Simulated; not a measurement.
# TiRb2Cl6, PBE: a self-consistent calculation at fixed positions

Program: an electronic-structure code (development build), plane waves with its own PAW datasets. The cell is strained, with displaced atoms. It was generated, and needn't be a real material.

## Input

Lengths are in Å, energies in eV and positions fractional. Keys for the starting density, mixing and convergence are left out.

```yaml
crystal:
  lattice:
    - [0.119816, 4.952835, 4.722235]
    - [5.278513, -0.134822, 4.976873]
    - [5.213356, 5.142316, -0.069664]
  atoms:
    - { symbol: Ti, position: [0.004724, 0.002577, 0.994601] }
    - { symbol: Rb, position: [0.259357, 0.247811, 0.2485] }
    - { symbol: Rb, position: [0.739297, 0.757314, 0.75271] }
    - { symbol: Cl, position: [0.770456, 0.231355, 0.236611] }
    - { symbol: Cl, position: [0.236321, 0.761223, 0.231601] }
    - { symbol: Cl, position: [0.236786, 0.754744, 0.775506] }
    - { symbol: Cl, position: [0.768669, 0.240175, 0.763806] }
    - { symbol: Cl, position: [0.237419, 0.231594, 0.766087] }
    - { symbol: Cl, position: [0.767455, 0.767548, 0.232218] }
kpoints:
  mp_grid: { grid: [3, 3, 3], shift: [0.5, 0.0, 0.0] }
magnetization:
  spin_polarized: false
scf:
  occupations: { method: gaussian, width: 0.0148 }
  lower_state_search: "off"
hamiltonian:
  pseudopotentials: { kind: paw }
  xc: pbe
basis:
  ecutwfc: 420
```

## Result

- Free energy: -15527.5933 eV per cell, -1725.2881 eV per atom (its zero depends on the PAW datasets)
- Energy extrapolated to zero smearing: -15527.5933 eV per cell
- Valence electrons: 72
- k-points at the start of the run: 14
- Spin: not polarised

Electrons near each atom are the smooth valence density's integral over a sphere (radii in Å: Ti 1.40, Rb 1.40, Cl 1.28). The spheres may overlap, only waves up to 11 Å⁻¹ are summed, and the values aren't ionic charges.

| Atom | Electrons |
|---|---|
| Ti 1 | 11.01 |
| Rb 2 | 7.44 |
| Rb 3 | 7.44 |
| Cl 4 | 6.21 |
| Cl 5 | 6.22 |
| Cl 6 | 6.21 |
| Cl 7 | 6.22 |
| Cl 8 | 6.25 |
| Cl 9 | 6.23 |

Long-wave Fourier components of the smooth valence density, as its integral over the cell times exp(-iG·r), in electrons:

| h k l | d, Å | Re | Im |
|---|---|---|---|
| 0 1 0 | 6.019 | 13.6 | -0.10 |
| 0 0 1 | 5.912 | 14.2 | 0.27 |
| 1 1 1 | 5.798 | 14.1 | -0.15 |
| 1 0 0 | 5.617 | 12.5 | -0.34 |
| 0 1 1 | 5.183 | 7.89 | 0.58 |
| 1 0 1 | 5.106 | 7.89 | -0.74 |
| 1 1 0 | 4.874 | 7.85 | -0.14 |
| 1 1 2 | 3.660 | 9.99 | 0.37 |
| 0 1 -1 | 3.647 | 9.86 | 0.37 |
| 1 2 1 | 3.619 | 9.80 | -0.84 |
| 1 -1 0 | 3.615 | 9.68 | 0.62 |
| 1 0 -1 | 3.486 | 9.65 | -0.64 |
| 2 1 1 | 3.417 | 9.55 | -0.42 |
| 0 2 1 | 3.146 | 5.86 | -0.06 |

This state isn't known to be the ground state.
